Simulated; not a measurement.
# Os2As4, PBE: a self-consistent calculation at fixed positions

Program: an electronic-structure code (development build), plane waves with its own PAW datasets. The cell is a known structure type with other elements put in, at an estimated volume. It was generated, and needn't be a real material.

## Input

Lengths are in Å, energies in eV and positions fractional. Keys for the starting density, mixing and convergence are left out.

```yaml
crystal:
  lattice:
    - [5.262998, 0.0, 0.0]
    - [0.0, 6.080143, 0.0]
    - [0.0, 0.0, 3.006171]
  atoms:
    - { symbol: Os, position: [0.0, 0.0, 0.0] }
    - { symbol: Os, position: [0.5, 0.5, 0.5] }
    - { symbol: As, position: [0.1614, 0.3725, 0.0] }
    - { symbol: As, position: [0.8386, 0.6275, 0.0] }
    - { symbol: As, position: [0.6614, 0.1275, 0.5] }
    - { symbol: As, position: [0.3386, 0.8725, 0.5] }
kpoints:
  mp_grid: { grid: [4, 3, 6], shift: [0.0, 0.5, 0.5] }
magnetization:
  spin_polarized: false
scf:
  occupations: { method: fermi_dirac }
  lower_state_search: "off"
hamiltonian:
  pseudopotentials: { kind: paw }
  xc: pbe
basis:
  ecutwfc: 420
```

## Result

- Free energy: -42194.2803 eV per cell, -7032.3801 eV per atom (its zero depends on the PAW datasets)
- Energy extrapolated to zero smearing: -42194.2786 eV per cell
- Valence electrons: 92
- k-points at the start of the run: 18
- Spin: not polarised

Electrons near each atom are the smooth valence density's integral over a sphere (radii in Å: Os 1.40, As 1.40). The spheres may overlap, only waves up to 11 Å⁻¹ are summed, and the values aren't ionic charges.

| Atom | Electrons |
|---|---|
| Os 1 | 15.26 |
| Os 2 | 15.26 |
| As 3 | 14.58 |
| As 4 | 14.58 |
| As 5 | 14.58 |
| As 6 | 14.58 |

Long-wave Fourier components of the smooth valence density, as its integral over the cell times exp(-iG·r), in electrons:

| h k l | d, Å | Re | Im |
|---|---|---|---|
| 1 1 0 | 3.979 | 5.77 | 0.00 |
| 1 -1 0 | 3.979 | 5.77 | 0.00 |
| 0 2 0 | 3.040 | 17.0 | 0.00 |
| 0 1 1 | 2.695 | -9.72 | 0.00 |
| 0 1 -1 | 2.695 | -9.72 | 0.00 |
| 1 2 0 | 2.632 | 30.9 | 0.00 |
| 1 -2 0 | 2.632 | -30.9 | 0.00 |
| 2 0 0 | 2.631 | -0.59 | 0.00 |
| 1 0 1 | 2.610 | 34.9 | 0.00 |
| 1 0 -1 | 2.610 | 34.9 | 0.00 |
| 2 1 0 | 2.415 | -22.0 | 0.00 |
| 2 -1 0 | 2.415 | 22.0 | 0.00 |
| 1 1 1 | 2.399 | -20.7 | 0.00 |
| 1 1 -1 | 2.399 | -20.7 | 0.00 |

This state isn't known to be the ground state.
